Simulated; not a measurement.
# Br2N2Hf2, PBE: a self-consistent calculation at fixed positions

Program: an electronic-structure code (development build), plane waves with its own PAW datasets. The cell is strained, with displaced atoms. It was generated, and needn't be a real material.

## Input

Lengths are in Å, energies in eV and positions fractional. Keys for the starting density, mixing and convergence are left out.

```yaml
crystal:
  lattice:
    - [4.252772, 0.075653, 0.068251]
    - [0.065442, 3.492757, 0.009871]
    - [0.143315, 0.023961, 8.704427]
  atoms:
    - { symbol: Br, position: [0.25152, 0.250928, 0.334424] }
    - { symbol: Br, position: [0.752733, 0.751279, 0.665353] }
    - { symbol: "N", position: [0.246675, 0.257152, 0.956461] }
    - { symbol: "N", position: [0.748271, 0.753101, 0.044006] }
    - { symbol: Hf, position: [0.256173, 0.745752, 0.10103] }
    - { symbol: Hf, position: [0.762247, 0.250517, 0.898538] }
kpoints:
  mp_grid: { grid: [4, 5, 2], shift: [0.5, 0.0, 0.5] }
magnetization:
  spin_polarized: false
scf:
  occupations: { method: fermi_dirac }
  lower_state_search: "off"
hamiltonian:
  pseudopotentials: { kind: paw }
  xc: pbe
basis:
  ecutwfc: 420
```

## Result

- Free energy: -37786.7863 eV per cell, -6297.7977 eV per atom (its zero depends on the PAW datasets)
- Energy extrapolated to zero smearing: -37786.7863 eV per cell
- Valence electrons: 76
- k-points at the start of the run: 20
- Spin: not polarised

Electrons near each atom are the smooth valence density's integral over a sphere (radii in Å: Br 1.40, N 1.02, Hf 1.40). The spheres may overlap, only waves up to 11 Å⁻¹ are summed, and the values aren't ionic charges.

| Atom | Electrons |
|---|---|
| Br 1 | 6.16 |
| Br 2 | 6.16 |
| N 3 | 5.01 |
| N 4 | 5.01 |
| Hf 5 | 24.20 |
| Hf 6 | 24.19 |

Long-wave Fourier components of the smooth valence density, as its integral over the cell times exp(-iG·r), in electrons:

| h k l | d, Å | Re | Im |
|---|---|---|---|
| 0 0 1 | 8.701 | 42.2 | 0.03 |
| 0 0 2 | 4.351 | 15.2 | 0.01 |
| 1 0 0 | 4.249 | 0.84 | -0.05 |
| 1 0 1 | 3.868 | -27.8 | 1.42 |
| 1 0 -1 | 3.770 | 28.5 | -1.55 |
| 0 1 0 | 3.491 | -0.67 | 0.00 |
| 0 1 1 | 3.245 | 17.3 | 0.25 |
| 0 1 -1 | 3.235 | -18.4 | -0.20 |
| 1 0 2 | 3.090 | -24.6 | 1.84 |
| 1 0 -2 | 2.992 | 24.7 | -2.02 |
| 0 0 3 | 2.900 | -1.10 | -0.05 |
| 1 1 0 | 2.747 | 21.3 | -1.30 |
| 0 1 2 | 2.729 | 38.3 | 0.30 |
| 0 1 -2 | 2.716 | -38.6 | -0.14 |

This state isn't known to be the ground state.
